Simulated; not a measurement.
# BaB2O5Cu, a composed functional: a self-consistent calculation at fixed positions

Program: an electronic-structure code (development build), plane waves with its own PAW datasets. The cell is a slab in vacuum. It was generated, and needn't be a real material.

## Input

Lengths are in Å, energies in eV and positions fractional. Keys for the starting density, mixing and convergence are left out.

```yaml
crystal:
  lattice:
    - [5.788855, 0.0, 0.0]
    - [0.311172, 4.024655, 0.0]
    - [0.0, 0.0, 15.601433]
  atoms:
    - { symbol: Ba, position: [0.9204, 0.06862, 0.068616] }
    - { symbol: B, position: [0.65367, 0.65134, 0.234323] }
    - { symbol: B, position: [0.392373, 0.443751, 0.121975] }
    - { symbol: O, position: [0.632745, 0.547296, 0.144633] }
    - { symbol: O, position: [0.871102, 0.79096, 0.256242] }
    - { symbol: O, position: [0.399745, 0.234389, 0.046159] }
    - { symbol: O, position: [0.49021, 0.627106, 0.303636] }
    - { symbol: O, position: [0.186264, 0.509814, 0.156367] }
    - { symbol: Cu, position: [0.16417, 0.567905, 0.270464] }
kpoints:
  mp_grid: { grid: [3, 5, 1], shift: [0.5, 0.0, 0.0] }
magnetization:
  spin_polarized: false
scf:
  occupations: { method: cold, width: 0.011 }
  lower_state_search: "off"
hamiltonian:
  pseudopotentials: { kind: paw }
  xc: { exchange: { rpw86: 0.27, slater: 0.73 }, correlation: lda }
basis:
  ecutwfc: 420
```

## Result

- Free energy: -15569.4568 eV per cell, -1729.9396 eV per atom (its zero depends on the PAW datasets)
- Energy extrapolated to zero smearing: -15569.4568 eV per cell
- Valence electrons: 65
- k-points at the start of the run: 8
- Spin: not polarised

Electrons near each atom are the smooth valence density's integral over a sphere (radii in Å: Ba 1.40, B 1.15, O 0.95, Cu 1.40). The spheres may overlap, only waves up to 11 Å⁻¹ are summed, and the values aren't ionic charges.

| Atom | Electrons |
|---|---|
| Ba 1 | 7.28 |
| B 2 | 4.38 |
| B 3 | 4.80 |
| O 4 | 5.86 |
| O 5 | 5.72 |
| O 6 | 5.69 |
| O 7 | 5.66 |
| O 8 | 5.92 |
| Cu 9 | 19.01 |

Long-wave Fourier components of the smooth valence density, as its integral over the cell times exp(-iG·r), in electrons:

| h k l | d, Å | Re | Im |
|---|---|---|---|
| 0 0 1 | 15.601 | 18.9 | -50.4 |
| 0 0 2 | 7.801 | -23.6 | -14.7 |
| 1 0 0 | 5.772 | 3.83 | -11.8 |
| 1 0 1 | 5.413 | -11.6 | -4.77 |
| 1 0 -1 | 5.413 | 9.60 | 5.27 |
| 0 0 3 | 5.200 | 4.80 | 10.6 |
| 1 0 2 | 4.640 | -4.96 | 9.14 |
| 1 0 -2 | 4.640 | -9.48 | 7.95 |
| 0 1 0 | 4.025 | -24.2 | 10.5 |
| 0 0 4 | 3.900 | 13.1 | -17.0 |
| 0 1 1 | 3.897 | 15.5 | 16.0 |
| 0 1 -1 | 3.897 | -14.4 | -32.7 |
| 1 0 3 | 3.864 | 7.41 | 3.60 |
| 1 0 -3 | 3.864 | -8.11 | -13.2 |

This state isn't known to be the ground state.
